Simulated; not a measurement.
# CaF6Cr, PBE +U: a self-consistent calculation at fixed positions

Program: an electronic-structure code (development build), plane waves with its own PAW datasets. The cell is a known structure type with other elements put in, at an estimated volume. It was generated, and needn't be a real material.

## Input

Lengths are in Å, energies in eV and positions fractional. Keys for the starting density, mixing and convergence are left out.

```yaml
crystal:
  lattice:
    - [2.559532, 4.433238, 0.0]
    - [-2.559532, 4.433238, 0.0]
    - [-2.559532, 1.477743, 4.79686]
  atoms:
    - { symbol: Ca, position: [0.5, 0.0, 0.5] }
    - { symbol: F, position: [0.249, 0.846, 0.79] }
    - { symbol: F, position: [0.905, 0.459, 0.79] }
    - { symbol: F, position: [0.636, 0.115, 0.79] }
    - { symbol: F, position: [0.751, 0.154, 0.21] }
    - { symbol: F, position: [0.095, 0.541, 0.21] }
    - { symbol: F, position: [0.364, 0.885, 0.21] }
    - { symbol: Cr, position: [0.0, 0.0, 0.0] }
kpoints:
  mp_grid: { grid: [4, 5, 4], shift: [0.0, 0.5, 0.5] }
magnetization:
  spin_polarized: true
scf:
  occupations: { method: fermi_dirac }
hamiltonian:
  pseudopotentials: { kind: paw }
  xc: pbe
  hubbard:
    projectors: all-electron-ortho-atomic
    sites: [{ species: Cr, l: d, u_eff: 6.89 }]
    double_counting: amf
basis:
  ecutwfc: 420
```

## Result

- Free energy: -10054.4735 eV per cell, -1256.8092 eV per atom (its zero depends on the PAW datasets)
- Energy extrapolated to zero smearing: -10054.4735 eV per cell
- Valence electrons: 66
- k-points at the start of the run: 40
- Spin: collinear
- Total spin moment of the cell: about 0.0 μB

Electrons near each atom are the smooth valence density's integral over a sphere (radii in Å: Ca 1.40, F 0.96, Cr 1.40). The spheres may overlap, only waves up to 11 Å⁻¹ are summed, and the values aren't ionic charges. The spin moments are the program's own, from other spheres that don't overlap.

| Atom | Electrons | Spin moment, μB |
|---|---|---|
| Ca 1 | 8.73 | 0.00 |
| F 2 | 6.72 | 0.00 |
| F 3 | 6.72 | 0.02 |
| F 4 | 6.72 | -0.02 |
| F 5 | 6.72 | 0.00 |
| F 6 | 6.72 | 0.02 |
| F 7 | 6.72 | -0.02 |
| Cr 8 | 14.59 | 0.00 |

Eigenvalues of the Hubbard occupation matrices (spin up; spin down):

- Cr 8 3d: 0.13 0.20 0.32 0.33 0.98; 0.13 0.20 0.32 0.34 0.98

Long-wave Fourier components of the smooth valence density, as its integral over the cell times exp(-iG·r), in electrons:

| h k l | d, Å | Re | Im |
|---|---|---|---|
| 0 0 1 | 4.797 | 13.4 | 0.00 |
| 1 0 0 | 4.237 | 5.91 | 0.00 |
| 0 1 1 | 4.237 | 5.90 | 0.00 |
| 1 1 0 | 4.237 | 5.88 | 0.00 |
| 1 0 -1 | 3.774 | 21.0 | 0.00 |
| 0 1 0 | 3.774 | 21.0 | 0.00 |
| 1 1 1 | 3.774 | 21.0 | 0.00 |
| 0 1 2 | 2.793 | 11.1 | 0.00 |
| 1 0 1 | 2.793 | 11.2 | 0.00 |
| 1 1 -1 | 2.793 | 11.1 | 0.00 |
| 1 -1 -1 | 2.559 | -1.12 | 0.00 |
| 2 1 0 | 2.559 | -1.16 | 0.00 |
| 1 2 1 | 2.559 | -1.18 | 0.00 |
| 1 0 -2 | 2.414 | 3.02 | 0.00 |

This state isn't known to be the ground state.
